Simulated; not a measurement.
# Sr2V2O6, r2SCAN +U: a self-consistent calculation at fixed positions

Program: an electronic-structure code (development build), plane waves with its own PAW datasets. The cell matches entry 1512119 of the Crystallography Open Database, at 1.001 times its volume per atom.

## Input

Lengths are in Å, energies in eV and positions fractional. Keys for the starting density, mixing and convergence are left out.

```yaml
crystal:
  lattice:
    - [3.84108517, 0.0, 3.84108517]
    - [0.0, 3.84108517, 0.0]
    - [3.84108517, 0.0, -3.84108517]
  atoms:
    - { symbol: Sr, position: [0.0, 0.5, 0.5] }
    - { symbol: Sr, position: [0.5, 0.5, 0.0] }
    - { symbol: V, position: [0.0, 0.0, 0.0], spin: 2.0 }
    - { symbol: V, position: [0.5, 0.0, 0.5], spin: 2.0 }
    - { symbol: O, position: [0.25, 0.0, 0.25] }
    - { symbol: O, position: [0.75, 0.0, 0.75] }
    - { symbol: O, position: [0.0, 0.5, 0.0] }
    - { symbol: O, position: [0.5, 0.5, 0.5] }
    - { symbol: O, position: [0.25, 0.0, 0.75] }
    - { symbol: O, position: [0.75, 0.0, 0.25] }
kpoints:
  mp_grid: { grid: [4, 5, 4], shift: [0.5, 0.0, 0.5] }
magnetization:
  spin_polarized: true
scf:
  occupations: { method: cold, width: 0.1737 }
hamiltonian:
  pseudopotentials: { kind: paw }
  xc: r2scan
  hubbard:
    projectors: all-electron-ortho-atomic
    sites: [{ species: V, l: d, u_eff: 5.71 }]
basis:
  ecutwfc: 500
```

## Result

- Free energy: -16360.8935 eV per cell, -1636.0893 eV per atom (its zero depends on the PAW datasets)
- Energy extrapolated to zero smearing: -16360.8935 eV per cell
- Valence electrons: 82
- k-points at the start of the run: 40 (the crystal's symmetry wasn't imposed)
- Spin: collinear
- Total spin moment of the cell: about 2.0 μB

Electrons near each atom are the smooth valence density's integral over a sphere (radii in Å: Sr 1.40, V 1.40, O 0.95). The spheres may overlap, only waves up to 11 Å⁻¹ are summed, and the values aren't ionic charges. The spin moments are the program's own, from other spheres that don't overlap.

| Atom | Electrons | Spin moment, μB |
|---|---|---|
| Sr 1 | 8.08 | 0.00 |
| Sr 2 | 8.08 | 0.00 |
| V 3 | 13.32 | 0.86 |
| V 4 | 13.32 | 0.86 |
| O 5 | 5.81 | -0.03 |
| O 6 | 5.81 | -0.03 |
| O 7 | 5.81 | -0.02 |
| O 8 | 5.81 | -0.02 |
| O 9 | 5.81 | -0.03 |
| O 10 | 5.81 | -0.03 |

Long-wave Fourier components of the smooth valence density, as its integral over the cell times exp(-iG·r), in electrons:

| h k l | d, Å | Re | Im |
|---|---|---|---|
| 0 1 0 | 3.841 | 17.1 | 0.00 |
| 1 0 1 | 3.841 | 17.1 | 0.00 |
| 1 0 -1 | 3.841 | 17.1 | 0.00 |
| 0 1 1 | 3.136 | 0.06 | 0.00 |
| 0 1 -1 | 3.136 | -0.06 | 0.00 |
| 0 0 2 | 2.716 | 14.6 | 0.00 |
| 1 1 1 | 2.716 | 14.6 | 0.00 |
| 1 1 -1 | 2.716 | 14.6 | 0.00 |
| 1 -1 1 | 2.716 | 14.7 | 0.00 |
| 1 -1 -1 | 2.716 | 14.7 | 0.00 |
| 2 0 0 | 2.716 | 14.7 | 0.00 |
| 1 0 2 | 2.429 | -0.07 | 0.00 |
| 1 0 -2 | 2.429 | 0.07 | 0.00 |
| 2 0 1 | 2.429 | -0.07 | 0.00 |

This state isn't known to be the ground state.
